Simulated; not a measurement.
# O, r2SCAN: a self-consistent calculation at fixed positions

Program: an electronic-structure code (development build), plane waves with its own PAW datasets. The system is an isolated atom, molecule or cluster in a periodic box.

## Input

Lengths are in Å, energies in eV and positions fractional. Keys for the starting density, mixing and convergence are left out.

```yaml
crystal:
  lattice:
    - [8.66104, 0.0, 0.0]
    - [0.0, 11.266233, 0.0]
    - [0.0, 0.0, 11.991736]
  atoms:
    - { symbol: O, position: [0.543181, 0.280078, 0.349449] }
kpoints:
  mp_grid: { grid: [1, 1, 1], shift: [0.0, 0.0, 0.0] }
magnetization:
  spin_polarized: false
scf:
  occupations: { method: fermi_dirac, width: 0.0462 }
  lower_state_search: "off"
hamiltonian:
  pseudopotentials: { kind: paw }
  xc: r2scan
basis:
  ecutwfc: 500
```

## Result

- Free energy: -560.4387 eV per cell, -560.4387 eV per atom (its zero depends on the PAW datasets)
- Energy extrapolated to zero smearing: -560.3505 eV per cell
- Valence electrons: 6
- k-points at the start of the run: 1
- Spin: not polarised

Electrons near each atom are the smooth valence density's integral over a sphere (radii in Å: O 0.95). The spheres may overlap, only waves up to 11 Å⁻¹ are summed, and the values aren't ionic charges.

| Atom | Electrons |
|---|---|
| O 1 | 5.02 |

Long-wave Fourier components of the smooth valence density, as its integral over the cell times exp(-iG·r), in electrons:

| h k l | d, Å | Re | Im |
|---|---|---|---|
| 0 0 1 | 11.992 | -3.43 | -4.75 |
| 0 1 0 | 11.266 | -1.10 | -5.73 |
| 1 0 0 | 8.661 | -5.52 | 1.53 |
| 0 1 1 | 8.211 | -3.91 | 4.14 |
| 0 1 -1 | 8.211 | 5.16 | 2.41 |
| 1 0 1 | 7.021 | 4.37 | 3.49 |
| 1 0 -1 | 7.021 | 1.94 | -5.24 |
| 1 1 0 | 6.867 | 2.48 | 4.99 |
| 1 -1 0 | 6.867 | -0.46 | -5.55 |
| 0 0 2 | 5.996 | -1.72 | 5.17 |
| 1 1 1 | 5.959 | 2.54 | -4.81 |
| 1 1 -1 | 5.959 | -5.37 | -0.89 |
| 1 -1 1 | 5.959 | -4.14 | 3.54 |
| 1 -1 -1 | 5.959 | 4.66 | 2.81 |

This state isn't known to be the ground state.
